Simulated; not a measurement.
# Sn8O16, PBE +U: a self-consistent calculation at fixed positions

Program: an electronic-structure code (development build), plane waves with its own PAW datasets. The cell is a crystal's, with a point defect. It was generated, and needn't be a real material.

## Input

Lengths are in Å, energies in eV and positions fractional. Keys for the starting density, mixing and convergence are left out.

```yaml
crystal:
  lattice:
    - [4.73972206, 4.73972206, 0.0]
    - [-4.73972206, 4.73972206, 0.0]
    - [0.0, 0.0, 6.25643312]
  atoms:
    - { symbol: Sn, position: [0.0, 0.010317497, 0.013160073] }
    - { symbol: Sn, position: [0.0, 0.010317497, 0.486839927] }
    - { symbol: Sn, position: [0.5, 0.5, 0.0] }
    - { symbol: Sn, position: [0.5, 0.5, 0.5] }
    - { symbol: Sn, position: [0.5, 0.0, 0.25] }
    - { symbol: Sn, position: [0.5, 0.0, 0.75] }
    - { symbol: Sn, position: [0.0, 0.5, 0.25] }
    - { symbol: Sn, position: [0.0, 0.483958438, 0.75] }
    - { symbol: O, position: [0.304, 0.0, 0.0] }
    - { symbol: O, position: [0.304, 0.0, 0.5] }
    - { symbol: O, position: [0.804, 0.5, 0.0] }
    - { symbol: O, position: [0.804, 0.5, 0.5] }
    - { symbol: O, position: [0.696, 0.0, 0.0] }
    - { symbol: O, position: [0.696, 0.0, 0.5] }
    - { symbol: O, position: [0.196, 0.5, 0.0] }
    - { symbol: O, position: [0.196, 0.5, 0.5] }
    - { symbol: O, position: [0.5, 0.696, 0.25] }
    - { symbol: O, position: [0.5, 0.696, 0.75] }
    - { symbol: O, position: [0.0, 0.196, 0.25] }
    - { symbol: O, position: [0.0, 0.196, 0.75] }
    - { symbol: O, position: [0.5, 0.304, 0.25] }
    - { symbol: O, position: [0.5, 0.304, 0.75] }
    - { symbol: O, position: [0.0, 0.804, 0.25] }
    - { symbol: O, position: [0.0, 0.804, 0.75], spin: 1.0 }
kpoints:
  mp_grid: { grid: [3, 3, 3], shift: [0.0, 0.0, 0.0] }
magnetization:
  spin_polarized: true
scf:
  occupations: { method: fermi_dirac, width: 0.0555 }
hamiltonian:
  pseudopotentials: { kind: paw }
  xc: pbe
  hubbard:
    projectors: all-electron-ortho-atomic
    sites: [{ species: O, l: p, u_eff: 5.12 }]
basis:
  ecutwfc: 420
total_charge: 1
```

## Result

- Free energy: -57250.3241 eV per cell, -2385.4302 eV per atom (its zero depends on the PAW datasets)
- Energy extrapolated to zero smearing: -57250.3241 eV per cell
- Valence electrons: 207
- k-points at the start of the run: 8
- Spin: collinear

Electrons near each atom are the smooth valence density's integral over a sphere (radii in Å: Sn 1.40, O 0.95). The spheres may overlap, only waves up to 11 Å⁻¹ are summed, and the values aren't ionic charges. The spin moments are the program's own, from other spheres that don't overlap.

| Atom | Electrons | Spin moment, μB |
|---|---|---|
| Sn 1 | 12.77 | 0.00 |
| Sn 2 | 12.77 | 0.00 |
| Sn 3 | 12.72 | 0.00 |
| Sn 4 | 12.72 | 0.00 |
| Sn 5 | 12.72 | 0.00 |
| Sn 6 | 12.72 | 0.00 |
| Sn 7 | 12.72 | 0.00 |
| Sn 8 | 12.78 | 0.00 |
| O 9 | 5.85 | 0.01 |
| O 10 | 5.85 | 0.01 |
| O 11 | 5.85 | 0.01 |
| O 12 | 5.85 | 0.01 |
| O 13 | 5.85 | 0.01 |
| O 14 | 5.85 | 0.01 |
| O 15 | 5.85 | 0.01 |
| O 16 | 5.85 | 0.01 |
| O 17 | 5.85 | 0.00 |
| O 18 | 5.86 | 0.00 |
| O 19 | 5.95 | 0.00 |
| O 20 | 5.89 | 0.00 |
| O 21 | 5.85 | 0.00 |
| O 22 | 5.86 | 0.00 |
| O 23 | 5.86 | 0.00 |
| O 24 | 5.52 | 0.83 |

Long-wave Fourier components of the smooth valence density, as its integral over the cell times exp(-iG·r), in electrons:

| h k l | d, Å | Re | Im |
|---|---|---|---|
| 0 1 0 | 6.703 | -0.12 | -2.92 |
| 1 0 0 | 6.703 | -0.30 | 0.00 |
| 0 0 1 | 6.256 | 0.00 | -2.17 |
| 1 1 0 | 4.740 | -0.08 | -2.63 |
| 1 -1 0 | 4.740 | -0.08 | 2.63 |
| 0 1 1 | 4.574 | 1.26 | -1.76 |
| 0 1 -1 | 4.574 | -1.26 | 1.76 |
| 1 0 1 | 4.574 | 0.00 | -1.98 |
| 1 0 -1 | 4.574 | 0.00 | 1.98 |
| 1 1 1 | 3.778 | 1.11 | -1.60 |
| 1 1 -1 | 3.778 | -1.11 | 1.60 |
| 1 -1 1 | 3.778 | -1.11 | -1.60 |
| 1 -1 -1 | 3.778 | 1.11 | 1.60 |
| 0 2 0 | 3.352 | 77.8 | -0.72 |

This state isn't known to be the ground state.
